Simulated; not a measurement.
# Mn2Ni2O8, a composed functional: a self-consistent calculation at fixed positions

Program: an electronic-structure code (development build), plane waves with its own PAW datasets. The cell is a known structure type with other elements put in, at an estimated volume. It was generated, and needn't be a real material.

## Input

Lengths are in Å, energies in eV and positions fractional. Keys for the starting density, mixing and convergence are left out.

```yaml
crystal:
  lattice:
    - [4.83394046, 0.0, 0.0]
    - [0.0, 5.42946784, 0.0]
    - [-0.00470575, 0.0, 4.49018047]
  atoms:
    - { symbol: Mn, position: [0.25, 0.6687, 0.5] }
    - { symbol: Mn, position: [0.75, 0.3313, 0.5] }
    - { symbol: Ni, position: [0.25, 0.1824, 0.0] }
    - { symbol: Ni, position: [0.75, 0.8176, 0.0] }
    - { symbol: O, position: [0.919, 0.116, 0.767] }
    - { symbol: O, position: [0.581, 0.116, 0.233] }
    - { symbol: O, position: [0.081, 0.884, 0.233] }
    - { symbol: O, position: [0.419, 0.884, 0.767] }
    - { symbol: O, position: [0.418, 0.384, 0.738] }
    - { symbol: O, position: [0.082, 0.384, 0.262] }
    - { symbol: O, position: [0.582, 0.616, 0.262] }
    - { symbol: O, position: [0.918, 0.616, 0.738] }
kpoints:
  mp_grid: { grid: [4, 4, 4], shift: [0.0, 0.0, 0.0] }
magnetization:
  spin_polarized: false
scf:
  occupations: { method: fermi_dirac }
  lower_state_search: "off"
hamiltonian:
  pseudopotentials: { kind: paw }
  xc: { exchange: r2scan, correlation: pbe }
basis:
  ecutwfc: 500
```

## Result

- Free energy: -24036.2161 eV per cell, -2003.0180 eV per atom (its zero depends on the PAW datasets)
- Energy extrapolated to zero smearing: -24036.0282 eV per cell
- Valence electrons: 114
- k-points at the start of the run: 30
- Spin: not polarised

Electrons near each atom are the smooth valence density's integral over a sphere (radii in Å: Mn 1.40, Ni 1.38, O 0.95). The spheres may overlap, only waves up to 11 Å⁻¹ are summed, and the values aren't ionic charges.

| Atom | Electrons |
|---|---|
| Mn 1 | 15.36 |
| Mn 2 | 15.36 |
| Ni 3 | 18.50 |
| Ni 4 | 18.50 |
| O 5 | 5.60 |
| O 6 | 5.60 |
| O 7 | 5.60 |
| O 8 | 5.60 |
| O 9 | 5.67 |
| O 10 | 5.67 |
| O 11 | 5.67 |
| O 12 | 5.67 |

Long-wave Fourier components of the smooth valence density, as its integral over the cell times exp(-iG·r), in electrons:

| h k l | d, Å | Re | Im |
|---|---|---|---|
| 0 1 0 | 5.429 | 0.57 | 0.00 |
| 0 0 1 | 4.490 | 6.99 | 0.00 |
| 1 1 0 | 3.610 | -6.77 | 0.00 |
| 1 -1 0 | 3.610 | 6.77 | 0.00 |
| 0 1 1 | 3.460 | 24.9 | 0.00 |
| 0 1 -1 | 3.460 | 24.9 | 0.00 |
| 1 1 -1 | 2.815 | -39.6 | 0.00 |
| 1 -1 -1 | 2.815 | 39.6 | 0.00 |
| 1 1 1 | 2.813 | -39.6 | 0.00 |
| 1 -1 1 | 2.813 | 39.6 | 0.00 |
| 0 2 0 | 2.715 | -23.1 | 0.00 |
| 2 0 0 | 2.417 | -25.8 | 0.00 |
| 1 2 0 | 2.367 | -18.2 | 0.00 |
| 1 -2 0 | 2.367 | 18.2 | 0.00 |

This state isn't known to be the ground state.
